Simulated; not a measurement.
# SrSb2O6, PBE: a self-consistent calculation at fixed positions

Program: an electronic-structure code (development build), plane waves with its own PAW datasets. The cell matches entry 2009657 of the Crystallography Open Database, at 1.027 times its volume per atom.

## Input

Lengths are in Å, energies in eV and positions fractional. Keys for the starting density, mixing and convergence are left out.

```yaml
crystal:
  lattice:
    - [2.659922, 4.607118, 0.0]
    - [-2.659922, 4.607118, 0.0]
    - [0.0, 0.0, 5.414186]
  atoms:
    - { symbol: Sr, position: [0.0, 0.0, 0.0] }
    - { symbol: Sb, position: [0.33333, 0.33334, 0.5] }
    - { symbol: Sb, position: [0.66667, 0.66666, 0.5] }
    - { symbol: O, position: [0.3798, 0.6202, 0.3035] }
    - { symbol: O, position: [0.0, 0.3798, 0.3035] }
    - { symbol: O, position: [0.6202, 0.0, 0.3035] }
    - { symbol: O, position: [0.0, 0.6202, 0.6965] }
    - { symbol: O, position: [0.6202, 0.3798, 0.6965] }
    - { symbol: O, position: [0.3798, 0.0, 0.6965] }
kpoints:
  mp_grid: { grid: [4, 4, 4], shift: [0.0, 0.0, 0.0] }
magnetization:
  spin_polarized: false
scf:
  occupations: { method: cold, width: 0.0361 }
  lower_state_search: "off"
hamiltonian:
  pseudopotentials: { kind: paw }
  xc: pbe
total_charge: 2
basis:
  ecutwfc: 420
```

## Result

- Free energy: -19931.0301 eV per cell, -2214.5589 eV per atom (its zero depends on the PAW datasets)
- Energy extrapolated to zero smearing: -19931.0308 eV per cell
- Valence electrons: 74
- k-points at the start of the run: 13
- Spin: not polarised

Electrons near each atom are the smooth valence density's integral over a sphere (radii in Å: Sr 1.40, Sb 1.40, O 0.95). The spheres may overlap, only waves up to 11 Å⁻¹ are summed, and the values aren't ionic charges.

| Atom | Electrons |
|---|---|
| Sr 1 | 7.88 |
| Sb 2 | 13.94 |
| Sb 3 | 13.94 |
| O 4 | 5.65 |
| O 5 | 5.65 |
| O 6 | 5.65 |
| O 7 | 5.65 |
| O 8 | 5.65 |
| O 9 | 5.65 |

Long-wave Fourier components of the smooth valence density, as its integral over the cell times exp(-iG·r), in electrons:

| h k l | d, Å | Re | Im |
|---|---|---|---|
| 0 0 1 | 5.414 | -27.6 | 0.00 |
| 0 1 0 | 4.607 | -9.32 | 0.00 |
| 1 1 0 | 4.607 | -9.32 | 0.00 |
| 1 0 0 | 4.607 | -9.32 | 0.00 |
| 0 1 1 | 3.509 | 16.6 | 0.00 |
| 0 1 -1 | 3.509 | 16.6 | 0.00 |
| 1 1 1 | 3.509 | 16.6 | 0.00 |
| 1 1 -1 | 3.509 | 16.6 | 0.00 |
| 1 0 1 | 3.509 | 16.6 | 0.00 |
| 1 0 -1 | 3.509 | 16.6 | 0.00 |
| 0 0 2 | 2.707 | 0.91 | 0.00 |
| 1 2 0 | 2.660 | 8.42 | 0.00 |
| 1 -1 0 | 2.660 | 8.42 | 0.00 |
| 2 1 0 | 2.660 | 8.42 | 0.00 |

This state isn't known to be the ground state.
